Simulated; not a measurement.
# Rh3Pa, a composed functional: a self-consistent calculation at fixed positions

Program: an electronic-structure code (development build), plane waves with its own PAW datasets. The cell matches entry 1523566 of the Crystallography Open Database, at 1.005 times its volume per atom.

## Input

Lengths are in Å, energies in eV and positions fractional. Keys for the starting density, mixing and convergence are left out.

```yaml
crystal:
  lattice:
    - [4.043904, 0.0, 0.0]
    - [0.0, 4.043904, 0.0]
    - [0.0, 0.0, 4.043904]
  atoms:
    - { symbol: Rh, position: [0.0, 0.5, 0.5] }
    - { symbol: Rh, position: [0.5, 0.0, 0.5] }
    - { symbol: Rh, position: [0.5, 0.5, 0.0] }
    - { symbol: Pa, position: [0.0, 0.0, 0.0] }
kpoints:
  mp_grid: { grid: [5, 5, 5], shift: [0.0, 0.0, 0.0] }
magnetization:
  spin_polarized: false
scf:
  occupations: { method: tetrahedron }
  lower_state_search: "off"
hamiltonian:
  pseudopotentials: { kind: paw }
  xc: { exchange: r2scan, correlation: pbe }
basis:
  ecutwfc: 500
```

## Result

- Free energy: -32903.2168 eV per cell, -8225.8042 eV per atom (its zero depends on the PAW datasets)
- Valence electrons: 64
- k-points at the start of the run: 10
- Spin: not polarised

Electrons near each atom are the smooth valence density's integral over a sphere (radii in Å: Rh 1.40, Pa 1.40). The spheres may overlap, only waves up to 11 Å⁻¹ are summed, and the values aren't ionic charges.

| Atom | Electrons |
|---|---|
| Rh 1 | 16.44 |
| Rh 2 | 16.44 |
| Rh 3 | 16.44 |
| Pa 4 | 9.89 |

Long-wave Fourier components of the smooth valence density, as its integral over the cell times exp(-iG·r), in electrons:

| h k l | d, Å | Re | Im |
|---|---|---|---|
| 0 0 1 | 4.044 | -5.93 | 0.00 |
| 0 1 0 | 4.044 | -5.93 | 0.00 |
| 1 0 0 | 4.044 | -5.93 | 0.00 |
| 0 1 1 | 2.860 | -6.08 | 0.00 |
| 0 1 -1 | 2.860 | -6.08 | 0.00 |
| 1 0 1 | 2.860 | -6.08 | 0.00 |
| 1 0 -1 | 2.860 | -6.08 | 0.00 |
| 1 1 0 | 2.860 | -6.08 | 0.00 |
| 1 -1 0 | 2.860 | -6.08 | 0.00 |
| 1 1 1 | 2.335 | 27.4 | 0.00 |
| 1 1 -1 | 2.335 | 27.4 | 0.00 |
| 1 -1 1 | 2.335 | 27.4 | 0.00 |
| 1 -1 -1 | 2.335 | 27.4 | 0.00 |
| 0 0 2 | 2.022 | 21.9 | 0.00 |

This state isn't known to be the ground state.
